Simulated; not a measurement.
# Na2C4Ag2N4, PBE: a self-consistent calculation at fixed positions

Program: an electronic-structure code (development build), plane waves with its own PAW datasets. The cell is strained, with displaced atoms. It was generated, and needn't be a real material.

## Input

Lengths are in Å, energies in eV and positions fractional. Keys for the starting density, mixing and convergence are left out.

```yaml
crystal:
  lattice:
    - [-0.07299, 3.702881, -0.102566]
    - [3.380706, -1.916089, 0.084453]
    - [0.456494, 0.467028, -17.30092]
  atoms:
    - { symbol: Na, position: [0.988579, 0.00187, 0.249062] }
    - { symbol: Na, position: [0.038342, 0.996116, 0.745675] }
    - { symbol: C, position: [0.853719, 0.373299, 0.886792] }
    - { symbol: C, position: [0.440993, 0.602248, 0.60534] }
    - { symbol: C, position: [0.179071, 0.613358, 0.109052] }
    - { symbol: C, position: [0.570016, 0.375654, 0.391543] }
    - { symbol: Ag, position: [0.503916, 0.529027, 0.495891] }
    - { symbol: Ag, position: [0.010525, 0.511235, 0.003797] }
    - { symbol: "N", position: [0.679477, 0.307043, 0.833103] }
    - { symbol: "N", position: [0.389366, 0.673271, 0.670767] }
    - { symbol: "N", position: [0.3227, 0.686314, 0.17597] }
    - { symbol: "N", position: [0.611507, 0.260184, 0.324768] }
kpoints:
  mp_grid: { grid: [6, 5, 1], shift: [0.5, 0.0, 0.0] }
magnetization:
  spin_polarized: false
scf:
  occupations: { method: fermi_dirac }
  lower_state_search: "off"
hamiltonian:
  pseudopotentials: { kind: paw }
  xc: pbe
basis:
  ecutwfc: 420
```

## Result

- Free energy: -20691.7494 eV per cell, -1724.3124 eV per atom (its zero depends on the PAW datasets)
- Energy extrapolated to zero smearing: -20691.7494 eV per cell
- Valence electrons: 92
- k-points at the start of the run: 15
- Spin: not polarised

Electrons near each atom are the smooth valence density's integral over a sphere (radii in Å: Na 1.40, C 1.06, Ag 1.40, N 1.02). The spheres may overlap, only waves up to 11 Å⁻¹ are summed, and the values aren't ionic charges.

| Atom | Electrons |
|---|---|
| Na 1 | 8.29 |
| Na 2 | 8.22 |
| C 3 | 4.79 |
| C 4 | 4.58 |
| C 5 | 4.29 |
| C 6 | 4.31 |
| Ag 7 | 18.43 |
| Ag 8 | 18.26 |
| N 9 | 5.45 |
| N 10 | 5.26 |
| N 11 | 5.08 |
| N 12 | 5.08 |

Long-wave Fourier components of the smooth valence density, as its integral over the cell times exp(-iG·r), in electrons:

| h k l | d, Å | Re | Im |
|---|---|---|---|
| 0 0 1 | 17.285 | -0.22 | -1.12 |
| 0 0 2 | 8.643 | 11.1 | -0.26 |
| 0 0 3 | 5.762 | 0.01 | -1.32 |
| 0 0 4 | 4.321 | 28.3 | 0.78 |
| 0 0 5 | 3.457 | -0.86 | -4.62 |
| 0 1 0 | 3.342 | -25.0 | 2.56 |
| 0 1 1 | 3.292 | -0.63 | -2.11 |
| 1 -1 0 | 3.291 | 2.88 | 2.05 |
| 0 1 -1 | 3.270 | -0.47 | -0.95 |
| 1 -1 1 | 3.257 | -33.3 | -0.86 |
| 1 -1 -1 | 3.210 | -32.1 | -2.82 |
| 1 0 0 | 3.181 | 2.93 | -1.74 |
| 1 0 1 | 3.160 | 31.4 | -1.03 |
| 0 1 2 | 3.136 | -21.4 | 4.33 |

This state isn't known to be the ground state.
